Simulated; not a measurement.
# O4Cl4Ti4, r2SCAN +U: a self-consistent calculation at fixed positions

Program: an electronic-structure code (development build), plane waves with its own PAW datasets. The cell matches entry 1534961 of the Crystallography Open Database, at 0.998 times its volume per atom.

## Input

Lengths are in Å, energies in eV and positions fractional. Keys for the starting density, mixing and convergence are left out.

```yaml
crystal:
  lattice:
    - [3.78294375, 3.35828683, 0.0]
    - [3.78294375, -3.35828683, 0.0]
    - [0.0, 0.0, 8.03850567]
  atoms:
    - { symbol: O, position: [0.25, 0.5, 0.9446] }
    - { symbol: O, position: [0.75, 0.0, 0.9446] }
    - { symbol: O, position: [0.25, 0.0, 0.0554] }
    - { symbol: O, position: [0.75, 0.5, 0.0554] }
    - { symbol: Cl, position: [0.25, 0.0, 0.66804] }
    - { symbol: Cl, position: [0.75, 0.5, 0.66804] }
    - { symbol: Cl, position: [0.25, 0.5, 0.33196] }
    - { symbol: Cl, position: [0.75, 0.0, 0.33196] }
    - { symbol: Ti, position: [0.0, 0.25, 0.88068] }
    - { symbol: Ti, position: [0.5, 0.75, 0.88068] }
    - { symbol: Ti, position: [0.0, 0.75, 0.11932] }
    - { symbol: Ti, position: [0.5, 0.25, 0.11932] }
kpoints:
  mp_grid: { grid: [4, 4, 3], shift: [0.0, 0.0, 0.5] }
magnetization:
  spin_polarized: true
scf:
  occupations: { method: fermi_dirac }
hamiltonian:
  pseudopotentials: { kind: paw }
  xc: r2scan
  hubbard:
    projectors: all-electron-ortho-atomic
    sites: [{ species: Ti, l: d, u_eff: 3.72 }]
basis:
  ecutwfc: 500
```

## Result

- Free energy: -16638.5245 eV per cell, -1386.5437 eV per atom (its zero depends on the PAW datasets)
- Energy extrapolated to zero smearing: -16638.5245 eV per cell
- Valence electrons: 100
- k-points at the start of the run: 26 (the crystal's symmetry wasn't imposed)
- Spin: collinear
- Total spin moment of the cell: about 0.0 μB

Electrons near each atom are the smooth valence density's integral over a sphere (radii in Å: O 0.95, Cl 1.28, Ti 1.40). The spheres may overlap, only waves up to 11 Å⁻¹ are summed, and the values aren't ionic charges. The spin moments are the program's own, from other spheres that don't overlap.

| Atom | Electrons | Spin moment, μB |
|---|---|---|
| O 1 | 5.85 | 0.00 |
| O 2 | 5.85 | 0.00 |
| O 3 | 5.85 | 0.00 |
| O 4 | 5.85 | 0.00 |
| Cl 5 | 6.32 | 0.00 |
| Cl 6 | 6.32 | 0.00 |
| Cl 7 | 6.32 | 0.00 |
| Cl 8 | 6.32 | 0.00 |
| Ti 9 | 11.22 | 0.70 |
| Ti 10 | 11.22 | -0.70 |
| Ti 11 | 11.22 | -0.70 |
| Ti 12 | 11.22 | 0.70 |

Long-wave Fourier components of the smooth valence density, as its integral over the cell times exp(-iG·r), in electrons:

| h k l | d, Å | Re | Im |
|---|---|---|---|
| 0 0 1 | 8.039 | 41.0 | 0.00 |
| 0 0 2 | 4.019 | 8.47 | 0.00 |
| 1 1 1 | 3.423 | 29.3 | 0.00 |
| 1 1 -1 | 3.423 | -29.3 | 0.00 |
| 1 -1 1 | 3.099 | -13.3 | 0.00 |
| 1 -1 -1 | 3.099 | 13.3 | 0.00 |
| 1 1 2 | 2.755 | 5.47 | 0.00 |
| 1 1 -2 | 2.755 | -5.47 | 0.00 |
| 0 0 3 | 2.679 | 3.96 | 0.00 |
| 1 -1 2 | 2.577 | -44.8 | 0.00 |
| 1 -1 -2 | 2.577 | 44.8 | 0.00 |
| 0 2 0 | 2.511 | 1.45 | 0.00 |
| 2 0 0 | 2.511 | -1.46 | 0.00 |
| 0 2 1 | 2.397 | -7.52 | 0.00 |

This state isn't known to be the ground state.
